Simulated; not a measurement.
# C4K2Ag2, a composed functional: a self-consistent calculation at fixed positions

Program: an electronic-structure code (development build), plane waves with its own PAW datasets. The cell is a known structure type with other elements put in, at an estimated volume. It was generated, and needn't be a real material.

## Input

Lengths are in Å, energies in eV and positions fractional. Keys for the starting density, mixing and convergence are left out.

```yaml
crystal:
  lattice:
    - [5.023754, 0.0, 0.0]
    - [0.0, 5.023754, 0.0]
    - [0.0, 0.0, 7.784373]
  atoms:
    - { symbol: C, position: [0.1223, 0.5, 0.5] }
    - { symbol: C, position: [0.5, 0.1223, 0.0] }
    - { symbol: C, position: [0.8777, 0.5, 0.5] }
    - { symbol: C, position: [0.5, 0.8777, 0.0] }
    - { symbol: K, position: [0.0, 0.0, 0.25] }
    - { symbol: K, position: [0.0, 0.0, 0.75] }
    - { symbol: Ag, position: [0.5, 0.5, 0.0] }
    - { symbol: Ag, position: [0.5, 0.5, 0.5] }
kpoints:
  mp_grid: { grid: [4, 4, 3], shift: [0.0, 0.0, 0.0] }
magnetization:
  spin_polarized: false
scf:
  occupations: { method: fermi_dirac }
  lower_state_search: "off"
hamiltonian:
  pseudopotentials: { kind: paw }
  xc: { exchange: { rpbe: 0.63, rpw86: 0.37 }, correlation: vwn5 }
basis:
  ecutwfc: 420
```

## Result

- Free energy: -19500.2600 eV per cell, -2437.5325 eV per atom (its zero depends on the PAW datasets)
- Energy extrapolated to zero smearing: -19500.2600 eV per cell
- Valence electrons: 72
- k-points at the start of the run: 12
- Spin: not polarised

Electrons near each atom are the smooth valence density's integral over a sphere (radii in Å: C 1.06, K 1.40, Ag 1.40). The spheres may overlap, only waves up to 11 Å⁻¹ are summed, and the values aren't ionic charges.

| Atom | Electrons |
|---|---|
| C 1 | 4.47 |
| C 2 | 4.47 |
| C 3 | 4.47 |
| C 4 | 4.47 |
| K 5 | 7.81 |
| K 6 | 7.81 |
| Ag 7 | 18.60 |
| Ag 8 | 18.60 |

Long-wave Fourier components of the smooth valence density, as the integral over the cell of the density times exp(-iG·r), in electrons:

| h k l | d, Å | Re | Im |
|---|---|---|---|
| 0 1 0 | 5.024 | -20.5 | 0.00 |
| 1 0 0 | 5.024 | -20.5 | 0.00 |
| 0 1 1 | 4.221 | 10.9 | 0.00 |
| 0 1 -1 | 4.221 | 10.9 | 0.00 |
| 1 0 1 | 4.221 | -10.9 | 0.00 |
| 1 0 -1 | 4.221 | -10.9 | 0.00 |
| 0 0 2 | 3.892 | 29.1 | 0.00 |
| 1 1 0 | 3.552 | 31.6 | 0.00 |
| 1 -1 0 | 3.552 | 31.6 | 0.00 |
| 0 1 2 | 3.077 | -37.4 | 0.00 |
| 0 1 -2 | 3.077 | -37.4 | 0.00 |
| 1 0 2 | 3.077 | -37.4 | 0.00 |
| 1 0 -2 | 3.077 | -37.4 | 0.00 |
| 1 1 2 | 2.624 | 7.94 | 0.00 |

This state isn't known to be the ground state.
